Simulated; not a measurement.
# Ge2CaB2, PBE: a self-consistent calculation at fixed positions

Program: an electronic-structure code (development build), plane waves with its own PAW datasets. The cell is a known structure type with other elements put in, then strained and with its atoms displaced. It was generated, and needn't be a real material.

## Input

Lengths are in Å, energies in eV and positions fractional. Keys for the starting density, mixing and convergence are left out.

```yaml
crystal:
  lattice:
    - [0.001568, 3.808395, 0.004026]
    - [3.77096, 0.001568, -0.075413]
    - [2.007475, 1.89851, -6.130587]
  atoms:
    - { symbol: Ge, position: [0.399695, 0.309763, 0.267184] }
    - { symbol: Ge, position: [0.6386, 0.646499, 0.702296] }
    - { symbol: Ca, position: [0.996216, 0.044173, 0.025549] }
    - { symbol: B, position: [0.793206, 0.301086, 0.499222] }
    - { symbol: B, position: [0.298826, 0.708364, 0.494922] }
kpoints:
  mp_grid: { grid: [5, 5, 3], shift: [0.0, 0.0, 0.0] }
magnetization:
  spin_polarized: false
scf:
  occupations: { method: gaussian, width: 0.024 }
  lower_state_search: "off"
hamiltonian:
  pseudopotentials: { kind: paw }
  xc: pbe
basis:
  ecutwfc: 420
```

## Result

- Free energy: -10716.0118 eV per cell, -2143.2024 eV per atom (its zero depends on the PAW datasets)
- Energy extrapolated to zero smearing: -10716.0115 eV per cell
- Valence electrons: 44
- k-points at the start of the run: 38
- Spin: not polarised

Electrons near each atom are the smooth valence density's integral over a sphere (radii in Å: Ge 1.40, Ca 1.40, B 1.15). The spheres may overlap, only waves up to 11 Å⁻¹ are summed, and the values aren't ionic charges.

| Atom | Electrons |
|---|---|
| Ge 1 | 13.04 |
| Ge 2 | 13.12 |
| Ca 3 | 8.44 |
| B 4 | 2.49 |
| B 5 | 2.51 |

Long-wave Fourier components of the smooth valence density, as its integral over the cell times exp(-iG·r), in electrons:

| h k l | d, Å | Re | Im |
|---|---|---|---|
| 0 0 1 | 6.091 | -1.80 | -1.92 |
| 0 1 1 | 3.642 | -8.94 | -6.56 |
| 1 0 0 | 3.637 | -9.23 | 2.08 |
| 1 0 1 | 3.633 | -4.78 | -0.60 |
| 0 1 0 | 3.561 | -5.21 | -3.19 |
| 0 0 2 | 3.046 | -9.59 | -5.19 |
| 0 1 2 | 2.819 | 17.6 | 1.79 |
| 1 0 -1 | 2.781 | 19.9 | -2.26 |
| 1 0 2 | 2.775 | 22.3 | -0.30 |
| 0 1 -1 | 2.709 | 22.9 | 0.07 |
| 1 1 1 | 2.680 | 20.6 | 0.68 |
| 1 -1 0 | 2.678 | 19.5 | -2.36 |
| 1 -1 -1 | 2.479 | 7.57 | 0.96 |
| 1 1 2 | 2.478 | 2.79 | -3.65 |

This state isn't known to be the ground state.
